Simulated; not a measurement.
# NaHg, PBE: a self-consistent calculation at fixed positions

Program: an electronic-structure code (development build), plane waves with its own PAW datasets. The cell is a known structure type with other elements put in, then strained and with its atoms displaced. It was generated, and needn't be a real material.

## Input

Lengths are in Å, energies in eV and positions fractional. Keys for the starting density, mixing and convergence are left out.

```yaml
crystal:
  lattice:
    - [3.676175, 0.017987, 0.012131]
    - [0.017987, 3.639493, -0.024986]
    - [0.012131, -0.024986, 3.694295]
  atoms:
    - { symbol: Na, position: [0.564701, 0.495567, 0.508077] }
    - { symbol: Hg, position: [0.940811, 0.034697, 0.958748] }
kpoints:
  mp_grid: { grid: [5, 5, 5], shift: [0.0, 0.5, 0.0] }
magnetization:
  spin_polarized: false
scf:
  occupations: { method: fermi_dirac, width: 0.024 }
  lower_state_search: "off"
hamiltonian:
  pseudopotentials: { kind: paw }
  xc: pbe
basis:
  ecutwfc: 420
```

## Result

- Free energy: -15300.1304 eV per cell, -7650.0652 eV per atom (its zero depends on the PAW datasets)
- Energy extrapolated to zero smearing: -15300.1283 eV per cell
- Valence electrons: 29
- k-points at the start of the run: 63
- Spin: not polarised

Electrons near each atom are the smooth valence density's integral over a sphere (radii in Å: Na 1.40, Hg 1.40). The spheres may overlap, only waves up to 11 Å⁻¹ are summed, and the values aren't ionic charges.

| Atom | Electrons |
|---|---|
| Na 1 | 8.37 |
| Hg 2 | 18.56 |

Long-wave Fourier components of the smooth valence density, as its integral over the cell times exp(-iG·r), in electrons:

| h k l | d, Å | Re | Im |
|---|---|---|---|
| 0 0 1 | 3.694 | 6.86 | 4.09 |
| 1 0 0 | 3.676 | 6.90 | 8.12 |
| 0 1 0 | 3.639 | 6.89 | -3.31 |
| 1 0 1 | 2.614 | 14.5 | 3.74 |
| 0 1 -1 | 2.610 | 15.9 | -4.54 |
| 1 1 0 | 2.599 | 16.6 | -0.62 |
| 1 0 -1 | 2.597 | 16.7 | -0.94 |
| 0 1 1 | 2.575 | 17.0 | 0.30 |
| 1 -1 0 | 2.574 | 14.6 | 3.41 |
| 1 1 -1 | 2.131 | 3.20 | 0.90 |
| 1 -1 1 | 2.126 | 0.67 | 8.98 |
| 1 1 1 | 2.121 | 2.70 | 5.72 |
| 1 -1 -1 | 2.098 | 2.76 | 4.78 |
| 0 0 2 | 1.847 | 10.9 | 2.86 |

This state isn't known to be the ground state.
